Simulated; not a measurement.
# H6Cs2Nb2, r2SCAN: a self-consistent calculation at fixed positions

Program: an electronic-structure code (development build), plane waves with its own PAW datasets. The cell is a slab in vacuum. It was generated, and needn't be a real material.

## Input

Lengths are in Å, energies in eV and positions fractional. Keys for the starting density, mixing and convergence are left out.

```yaml
crystal:
  lattice:
    - [6.154429, 0.0, 0.0]
    - [-0.013335, -5.287844, 0.0]
    - [0.0, 0.0, 22.55681602]
  atoms:
    - { symbol: H, position: [0.246731, 0.84308, 0.37682623] }
    - { symbol: H, position: [0.748236, 0.685347, 0.62317377] }
    - { symbol: Cs, position: [0.742683, 0.043974, 0.42075844] }
    - { symbol: Cs, position: [0.245605, 0.472406, 0.57946884] }
    - { symbol: H, position: [0.453213, 0.544116, 0.44091169] }
    - { symbol: H, position: [0.951238, 0.986591, 0.56021777] }
    - { symbol: H, position: [0.548134, 0.988371, 0.55921355] }
    - { symbol: H, position: [0.045526, 0.539847, 0.44153401] }
    - { symbol: Nb, position: [0.251369, 0.635426, 0.41824982] }
    - { symbol: Nb, position: [0.750843, 0.888953, 0.58134045] }
kpoints:
  mp_grid: { grid: [3, 4, 1], shift: [0.5, 0.5, 0.0] }
magnetization:
  spin_polarized: false
scf:
  occupations: { method: fermi_dirac, width: 0.0411 }
  lower_state_search: "off"
hamiltonian:
  pseudopotentials: { kind: paw }
  xc: r2scan
efield:
  axis: 3
  dipole_correction: true
basis:
  ecutwfc: 500
```

## Result

- Free energy: -20579.9080 eV per cell, -2057.9908 eV per atom (its zero depends on the PAW datasets)
- Energy extrapolated to zero smearing: -20579.8727 eV per cell
- Valence electrons: 50
- k-points at the start of the run: 6
- Spin: not polarised

Electrons near each atom are the smooth valence density's integral over a sphere (radii in Å: H 0.66, Cs 1.40, Nb 1.40). The spheres may overlap, only waves up to 11 Å⁻¹ are summed, and the values aren't ionic charges.

| Atom | Electrons |
|---|---|
| H 1 | 0.90 |
| H 2 | 0.91 |
| Cs 3 | 6.67 |
| Cs 4 | 6.67 |
| H 5 | 0.92 |
| H 6 | 0.93 |
| H 7 | 0.90 |
| H 8 | 0.88 |
| Nb 9 | 12.15 |
| Nb 10 | 12.19 |

Long-wave Fourier components of the smooth valence density, as its integral over the cell times exp(-iG·r), in electrons:

| h k l | d, Å | Re | Im |
|---|---|---|---|
| 0 0 1 | 22.557 | -43.0 | -0.01 |
| 0 0 2 | 11.278 | 24.7 | 0.00 |
| 0 0 3 | 7.519 | -2.46 | 0.01 |
| 1 0 0 | 6.154 | -0.14 | 0.03 |
| 1 0 1 | 5.937 | -6.20 | 0.23 |
| 1 0 -1 | 5.937 | 6.46 | -0.31 |
| 0 0 4 | 5.639 | -16.2 | -0.03 |
| 1 0 2 | 5.402 | 10.3 | -0.39 |
| 1 0 -2 | 5.402 | -10.4 | 0.53 |
| 0 1 0 | 5.288 | 1.17 | 13.8 |
| 0 1 1 | 5.148 | -0.66 | -9.51 |
| 0 1 -1 | 5.148 | -1.34 | -14.1 |
| 0 1 2 | 4.788 | -0.05 | 2.11 |
| 0 1 -2 | 4.788 | 1.17 | 10.8 |

This state isn't known to be the ground state.
